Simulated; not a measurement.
# Pr2Sn4, r2SCAN +U: a self-consistent calculation at fixed positions

Program: an electronic-structure code (development build), plane waves with its own PAW datasets. The cell is a known structure type with other elements put in, then strained and with its atoms displaced. It was generated, and needn't be a real material.

## Input

Lengths are in Å, energies in eV and positions fractional. Keys for the starting density, mixing and convergence are left out.

```yaml
crystal:
  lattice:
    - [4.634175, -0.071218, 0.057845]
    - [2.44869, -8.300472, -0.136349]
    - [-0.056785, -0.087799, -4.630589]
  atoms:
    - { symbol: Pr, position: [0.091483, 0.796363, 0.750718] }
    - { symbol: Pr, position: [0.846513, 0.204106, 0.250466] }
    - { symbol: Sn, position: [0.441099, 0.133324, 0.740964] }
    - { symbol: Sn, position: [0.585636, 0.873664, 0.25153] }
    - { symbol: Sn, position: [0.742291, 0.496591, 0.743744] }
    - { symbol: Sn, position: [0.227284, 0.509841, 0.266261] }
kpoints:
  mp_grid: { grid: [4, 2, 4], shift: [0.0, 0.0, 0.0] }
magnetization:
  spin_polarized: false
scf:
  occupations: { method: fermi_dirac }
hamiltonian:
  pseudopotentials: { kind: paw }
  xc: r2scan
  hubbard:
    projectors: all-electron-ortho-atomic
    sites: [{ species: Pr, l: f, u_eff: 6.24 }]
basis:
  ecutwfc: 500
```

## Result

- Free energy: -38050.5448 eV per cell, -6341.7575 eV per atom (its zero depends on the PAW datasets)
- Energy extrapolated to zero smearing: -38050.4869 eV per cell
- Valence electrons: 82
- k-points at the start of the run: 20
- Spin: not polarised

Electrons near each atom are the smooth valence density's integral over a sphere (radii in Å: Pr 1.40, Sn 1.40). The spheres may overlap, only waves up to 11 Å⁻¹ are summed, and the values aren't ionic charges.

| Atom | Electrons |
|---|---|
| Pr 1 | 10.34 |
| Pr 2 | 10.34 |
| Sn 3 | 12.25 |
| Sn 4 | 12.25 |
| Sn 5 | 12.19 |
| Sn 6 | 12.20 |

Eigenvalues of the Hubbard occupation matrices (for one spin):

- Pr 1 4f: 0.00 0.00 0.00 0.01 0.01 0.01 0.99
- Pr 2 4f: 0.00 0.00 0.00 0.01 0.01 0.01 0.99

Long-wave Fourier components of the smooth valence density, as its integral over the cell times exp(-iG·r), in electrons:

| h k l | d, Å | Re | Im |
|---|---|---|---|
| 0 1 0 | 8.257 | -1.56 | 0.12 |
| 0 0 1 | 4.627 | -2.25 | 0.03 |
| 1 1 0 | 4.497 | -5.44 | 4.98 |
| 1 0 0 | 4.423 | -6.19 | 4.05 |
| 0 2 0 | 4.129 | 5.79 | -0.73 |
| 0 1 1 | 4.106 | 1.63 | -0.03 |
| 0 1 -1 | 3.970 | 0.12 | 0.73 |
| 1 2 0 | 3.601 | -10.7 | 0.32 |
| 1 -1 0 | 3.489 | -13.1 | -1.03 |
| 1 0 -1 | 3.255 | 1.75 | 1.26 |
| 1 1 -1 | 3.248 | -4.77 | -1.55 |
| 1 1 1 | 3.202 | 5.91 | 0.09 |
| 0 2 1 | 3.143 | 8.01 | -0.11 |
| 1 0 1 | 3.142 | -1.03 | -0.01 |

This state isn't known to be the ground state.
